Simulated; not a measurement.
# C2Se6F6Si2, a composed functional: a self-consistent calculation at fixed positions

Program: an electronic-structure code (development build), plane waves with its own PAW datasets. The cell is a known structure type with other elements put in, at an estimated volume. It was generated, and needn't be a real material.

## Input

Lengths are in Å, energies in eV and positions fractional. Keys for the starting density, mixing and convergence are left out.

```yaml
crystal:
  lattice:
    - [5.855618, 4.71859, 0.0]
    - [5.855618, -4.71859, 0.0]
    - [0.297206, 0.0, -6.255896]
  atoms:
    - { symbol: C, position: [0.3542, 0.3542, 0.2408] }
    - { symbol: C, position: [0.6458, 0.6458, 0.7592] }
    - { symbol: Se, position: [0.3005, 0.9488, 0.19383] }
    - { symbol: Se, position: [0.0512, 0.6995, 0.80617] }
    - { symbol: Se, position: [0.6995, 0.0512, 0.80617] }
    - { symbol: Se, position: [0.9488, 0.3005, 0.19383] }
    - { symbol: F, position: [0.37036, 0.37036, 0.0265] }
    - { symbol: F, position: [0.62964, 0.62964, 0.9735] }
    - { symbol: Se, position: [0.17275, 0.17275, 0.6389] }
    - { symbol: Se, position: [0.82725, 0.82725, 0.3611] }
    - { symbol: Si, position: [0.19175, 0.19175, 0.31805] }
    - { symbol: Si, position: [0.80825, 0.80825, 0.68195] }
    - { symbol: F, position: [0.52016, 0.29056, 0.3157] }
    - { symbol: F, position: [0.70944, 0.47984, 0.6843] }
    - { symbol: F, position: [0.47984, 0.70944, 0.6843] }
    - { symbol: F, position: [0.29056, 0.52016, 0.3157] }
kpoints:
  mp_grid: { grid: [3, 3, 3], shift: [0.0, 0.0, 0.5] }
magnetization:
  spin_polarized: false
scf:
  occupations: { method: fermi_dirac }
  lower_state_search: "off"
hamiltonian:
  pseudopotentials: { kind: paw }
  xc: { exchange: r2scan, correlation: pbe }
basis:
  ecutwfc: 500
```

## Result

- Free energy: -39495.8322 eV per cell, -2468.4895 eV per atom (its zero depends on the PAW datasets)
- Energy extrapolated to zero smearing: -39495.6232 eV per cell
- Valence electrons: 154
- k-points at the start of the run: 10
- Spin: not polarised

Electrons near each atom are the smooth valence density's integral over a sphere (radii in Å: C 1.06, Se 1.40, F 0.96, Si 1.40). The spheres may overlap, only waves up to 11 Å⁻¹ are summed, and the values aren't ionic charges.

| Atom | Electrons |
|---|---|
| C 1 | 5.65 |
| C 2 | 5.65 |
| Se 3 | 15.04 |
| Se 4 | 15.04 |
| Se 5 | 15.04 |
| Se 6 | 15.04 |
| F 7 | 6.90 |
| F 8 | 6.90 |
| Se 9 | 15.04 |
| Se 10 | 15.04 |
| Si 11 | 5.18 |
| Si 12 | 5.18 |
| F 13 | 6.91 |
| F 14 | 6.91 |
| F 15 | 6.91 |
| F 16 | 6.91 |

Long-wave Fourier components of the smooth valence density, as its integral over the cell times exp(-iG·r), in electrons:

| h k l | d, Å | Re | Im |
|---|---|---|---|
| 0 1 0 | 7.345 | 4.81 | 0.00 |
| 1 0 0 | 7.345 | 4.81 | 0.00 |
| 0 0 1 | 6.256 | 1.75 | 0.00 |
| 1 1 0 | 5.849 | -12.6 | 0.00 |
| 0 1 1 | 4.834 | -23.2 | 0.00 |
| 1 0 1 | 4.834 | -23.2 | 0.00 |
| 1 -1 0 | 4.719 | 21.2 | 0.00 |
| 0 1 -1 | 4.694 | 12.4 | 0.00 |
| 1 0 -1 | 4.694 | 12.4 | 0.00 |
| 1 1 1 | 4.377 | -0.32 | 0.00 |
| 1 1 -1 | 4.175 | 12.5 | 0.00 |
| 1 -1 1 | 3.767 | -16.6 | 0.00 |
| 1 -1 -1 | 3.767 | -16.6 | 0.00 |
| 0 2 0 | 3.672 | -17.3 | 0.00 |

This state isn't known to be the ground state.
